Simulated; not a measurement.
# Mo4B8, r2SCAN +U: a self-consistent calculation at fixed positions

Program: an electronic-structure code (development build), plane waves with its own PAW datasets. The cell is a slab in vacuum. It was generated, and needn't be a real material.

## Input

Lengths are in Å, energies in eV and positions fractional. Keys for the starting density, mixing and convergence are left out.

```yaml
crystal:
  lattice:
    - [3.168336, 0.0, 0.0]
    - [-0.081494, 5.252915, 0.0]
    - [0.0, 0.0, 14.786316]
  atoms:
    - { symbol: Mo, position: [0.986954, 0.232293, 0.050264] }
    - { symbol: Mo, position: [0.96528, 0.749447, 0.153712] }
    - { symbol: Mo, position: [0.934606, 0.207466, 0.25625] }
    - { symbol: Mo, position: [0.890428, 0.66727, 0.348845] }
    - { symbol: B, position: [0.46489, 0.565149, 0.05379] }
    - { symbol: B, position: [0.435794, 0.047731, 0.155687] }
    - { symbol: B, position: [0.435793, 0.550091, 0.246812] }
    - { symbol: B, position: [0.413598, 0.004479, 0.353939] }
    - { symbol: B, position: [0.473294, 0.888909, 0.044049] }
    - { symbol: B, position: [0.477373, 0.388823, 0.15002] }
    - { symbol: B, position: [0.438382, 0.897131, 0.245535] }
    - { symbol: B, position: [0.387602, 0.340399, 0.340726] }
kpoints:
  mp_grid: { grid: [6, 4, 1], shift: [0.0, 0.0, 0.0] }
magnetization:
  spin_polarized: false
scf:
  occupations: { method: fermi_dirac, width: 0.0131 }
  lower_state_search: "off"
hamiltonian:
  pseudopotentials: { kind: paw }
  xc: r2scan
  hubbard:
    projectors: all-electron-ortho-atomic
    sites: [{ species: Mo, l: d, u: 3.92, j: 0.53 }]
basis:
  ecutwfc: 500
```

## Result

- Free energy: -21102.7093 eV per cell, -1758.5591 eV per atom (its zero depends on the PAW datasets)
- Energy extrapolated to zero smearing: -21102.7080 eV per cell
- Valence electrons: 80
- k-points at the start of the run: 14
- Spin: not polarised

Electrons near each atom are the smooth valence density's integral over a sphere (radii in Å: Mo 1.40, B 1.15). The spheres may overlap, only waves up to 11 Å⁻¹ are summed, and the values aren't ionic charges.

| Atom | Electrons |
|---|---|
| Mo 1 | 12.74 |
| Mo 2 | 13.27 |
| Mo 3 | 13.35 |
| Mo 4 | 12.81 |
| B 5 | 3.20 |
| B 6 | 3.78 |
| B 7 | 3.64 |
| B 8 | 3.06 |
| B 9 | 3.00 |
| B 10 | 3.59 |
| B 11 | 3.88 |
| B 12 | 3.38 |

Eigenvalues of the Hubbard occupation matrices (for one spin):

- Mo 1 4d: 0.26 0.41 0.53 0.62 0.71
- Mo 2 4d: 0.41 0.49 0.53 0.54 0.56
- Mo 3 4d: 0.43 0.49 0.50 0.54 0.57
- Mo 4 4d: 0.31 0.41 0.53 0.61 0.65

Long-wave Fourier components of the smooth valence density, as the integral over the cell of the density times exp(-iG·r), in electrons:

| h k l | d, Å | Re | Im |
|---|---|---|---|
| 0 0 1 | 14.786 | 17.9 | -57.1 |
| 0 0 2 | 7.393 | -15.3 | -9.52 |
| 0 1 0 | 5.253 | -0.53 | -0.66 |
| 0 1 1 | 4.950 | 5.43 | -6.33 |
| 0 1 -1 | 4.950 | 1.22 | -7.47 |
| 0 0 3 | 4.929 | 10.0 | -5.26 |
| 0 1 2 | 4.282 | -3.18 | -7.80 |
| 0 1 -2 | 4.282 | 2.76 | 0.67 |
| 0 0 4 | 3.697 | -3.04 | -13.0 |
| 0 1 3 | 3.594 | 1.49 | -3.86 |
| 0 1 -3 | 3.594 | -7.89 | -8.76 |
| 1 0 0 | 3.168 | 18.5 | 6.42 |
| 1 0 1 | 3.098 | 10.7 | -14.9 |
| 1 0 -1 | 3.098 | -0.45 | 11.9 |

This state isn't known to be the ground state.
